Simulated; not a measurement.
# CoV2O6, PBE: a self-consistent calculation at fixed positions

Program: an electronic-structure code (development build), plane waves with its own PAW datasets. The cell matches entry 2002322 of the Crystallography Open Database, at 1.040 times its volume per atom.

## Input

Lengths are in Å, energies in eV and positions fractional. Keys for the starting density, mixing and convergence are left out.

```yaml
crystal:
  lattice:
    - [0.0, 3.554211, 0.0]
    - [4.688964, -1.777105, 0.0]
    - [2.465881, 0.0, -6.244013]
  atoms:
    - { symbol: Co, position: [0.0, 0.0, 0.0] }
    - { symbol: V, position: [0.8148, 0.6126, 0.6554] }
    - { symbol: V, position: [0.2022, 0.3874, 0.3446] }
    - { symbol: O, position: [0.673, 0.308, 0.89] }
    - { symbol: O, position: [0.365, 0.692, 0.11] }
    - { symbol: O, position: [0.978, 0.93, 0.723] }
    - { symbol: O, position: [0.048, 0.07, 0.277] }
    - { symbol: O, position: [0.708, 0.384, 0.436] }
    - { symbol: O, position: [0.324, 0.616, 0.564] }
kpoints:
  mp_grid: { grid: [6, 4, 3], shift: [0.5, 0.0, 0.5] }
magnetization:
  spin_polarized: false
scf:
  occupations: { method: fermi_dirac }
  lower_state_search: "off"
hamiltonian:
  pseudopotentials: { kind: paw }
  xc: pbe
basis:
  ecutwfc: 420
```

## Result

- Free energy: -14357.3899 eV per cell, -1595.2655 eV per atom (its zero depends on the PAW datasets)
- Energy extrapolated to zero smearing: -14357.2897 eV per cell
- Valence electrons: 79
- k-points at the start of the run: 36
- Spin: not polarised

Electrons near each atom are the smooth valence density's integral over a sphere (radii in Å: Co 1.39, V 1.40, O 0.95). The spheres may overlap, only waves up to 11 Å⁻¹ are summed, and the values aren't ionic charges.

| Atom | Electrons |
|---|---|
| Co 1 | 16.32 |
| V 2 | 14.07 |
| V 3 | 14.07 |
| O 4 | 5.65 |
| O 5 | 5.65 |
| O 6 | 5.67 |
| O 7 | 5.67 |
| O 8 | 5.75 |
| O 9 | 5.75 |

Long-wave Fourier components of the smooth valence density, as its integral over the cell times exp(-iG·r), in electrons:

| h k l | d, Å | Re | Im |
|---|---|---|---|
| 0 0 1 | 6.244 | -0.74 | 0.00 |
| 0 1 1 | 4.417 | 13.9 | 0.00 |
| 0 1 0 | 4.361 | -2.96 | 0.00 |
| 1 -1 0 | 3.291 | 19.4 | -0.08 |
| 1 0 0 | 3.291 | 19.4 | -0.08 |
| 0 1 2 | 3.143 | 28.5 | 0.00 |
| 0 0 2 | 3.122 | 5.77 | 0.00 |
| 1 0 1 | 3.094 | -9.24 | 1.55 |
| 1 -1 -1 | 3.094 | -9.24 | 1.55 |
| 0 1 -1 | 3.083 | 31.7 | 0.00 |
| 1 -1 1 | 2.758 | 21.8 | -0.58 |
| 1 0 -1 | 2.758 | 21.8 | -0.58 |
| 1 -1 -2 | 2.440 | 1.17 | 1.53 |
| 1 0 2 | 2.440 | 1.17 | 1.53 |

This state isn't known to be the ground state.
